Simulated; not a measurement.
# CsFeTiKF6, a composed functional: a self-consistent calculation at fixed positions

Program: an electronic-structure code (development build), plane waves with its own PAW datasets. The cell is a crystal's, with a point defect. It was generated, and needn't be a real material.

## Input

Lengths are in Å, energies in eV and positions fractional. Keys for the starting density, mixing and convergence are left out.

```yaml
crystal:
  lattice:
    - [-0.007069, 4.319847, 4.274779]
    - [4.079787, -0.034596, 4.302305]
    - [4.037035, 4.304621, 0.008156]
  atoms:
    - { symbol: Cs, position: [0.25124, 0.263471, 0.236452] }
    - { symbol: Fe, position: [0.756871, 0.751555, 0.743066] }
    - { symbol: Ti, position: [0.986375, 0.99906, 0.004102] }
    - { symbol: K, position: [0.50495, 0.497974, 0.498354] }
    - { symbol: F, position: [0.780642, 0.22418, 0.213198] }
    - { symbol: F, position: [0.207852, 0.770318, 0.227363] }
    - { symbol: F, position: [0.223917, 0.768413, 0.780757] }
    - { symbol: F, position: [0.783876, 0.223926, 0.785664] }
    - { symbol: F, position: [0.215952, 0.215992, 0.77765] }
    - { symbol: F, position: [0.784495, 0.778279, 0.231886] }
kpoints:
  mp_grid: { grid: [4, 4, 4], shift: [0.5, 0.5, 0.5] }
magnetization:
  spin_polarized: false
scf:
  occupations: { method: fermi_dirac }
  lower_state_search: "off"
hamiltonian:
  pseudopotentials: { kind: paw }
  xc:
    exchange: { pbe: { weight: 1.0, kappa: 0.688, mu: 0.21 } }
    correlation: pbe
total_charge: 2
basis:
  ecutwfc: 420
```

## Result

- Free energy: -19023.3580 eV per cell, -1902.3358 eV per atom (its zero depends on the PAW datasets)
- Energy extrapolated to zero smearing: -19023.0384 eV per cell
- Valence electrons: 86
- k-points at the start of the run: 32
- Spin: not polarised

Electrons near each atom are the smooth valence density's integral over a sphere (radii in Å: Cs 1.40, Fe 1.40, Ti 1.40, K 1.40, F 0.96). The spheres may overlap, only waves up to 11 Å⁻¹ are summed, and the values aren't ionic charges.

| Atom | Electrons |
|---|---|
| Cs 1 | 6.66 |
| Fe 2 | 14.17 |
| Ti 3 | 12.79 |
| K 4 | 8.02 |
| F 5 | 6.74 |
| F 6 | 6.65 |
| F 7 | 6.70 |
| F 8 | 6.69 |
| F 9 | 6.66 |
| F 10 | 6.70 |

Long-wave Fourier components of the smooth valence density, as its integral over the cell times exp(-iG·r), in electrons:

| h k l | d, Å | Re | Im |
|---|---|---|---|
| 0 1 0 | 4.914 | 8.12 | 7.63 |
| 1 0 0 | 4.871 | 10.9 | 8.52 |
| 1 1 1 | 4.861 | 11.3 | -6.87 |
| 0 0 1 | 4.846 | 9.08 | 7.15 |
| 1 0 1 | 4.329 | 11.0 | -0.18 |
| 1 1 0 | 4.284 | 10.8 | 2.30 |
| 0 1 1 | 4.062 | 10.5 | -1.40 |
| 0 1 -1 | 3.052 | 16.9 | -1.97 |
| 2 1 1 | 3.038 | 18.2 | 0.26 |
| 1 -1 0 | 2.980 | 16.6 | 0.27 |
| 1 2 1 | 2.960 | 16.8 | -0.29 |
| 1 1 2 | 2.945 | 17.0 | 0.34 |
| 1 0 -1 | 2.935 | 16.4 | 0.10 |
| 1 -1 1 | 2.606 | -0.98 | 8.92 |

This state isn't known to be the ground state.
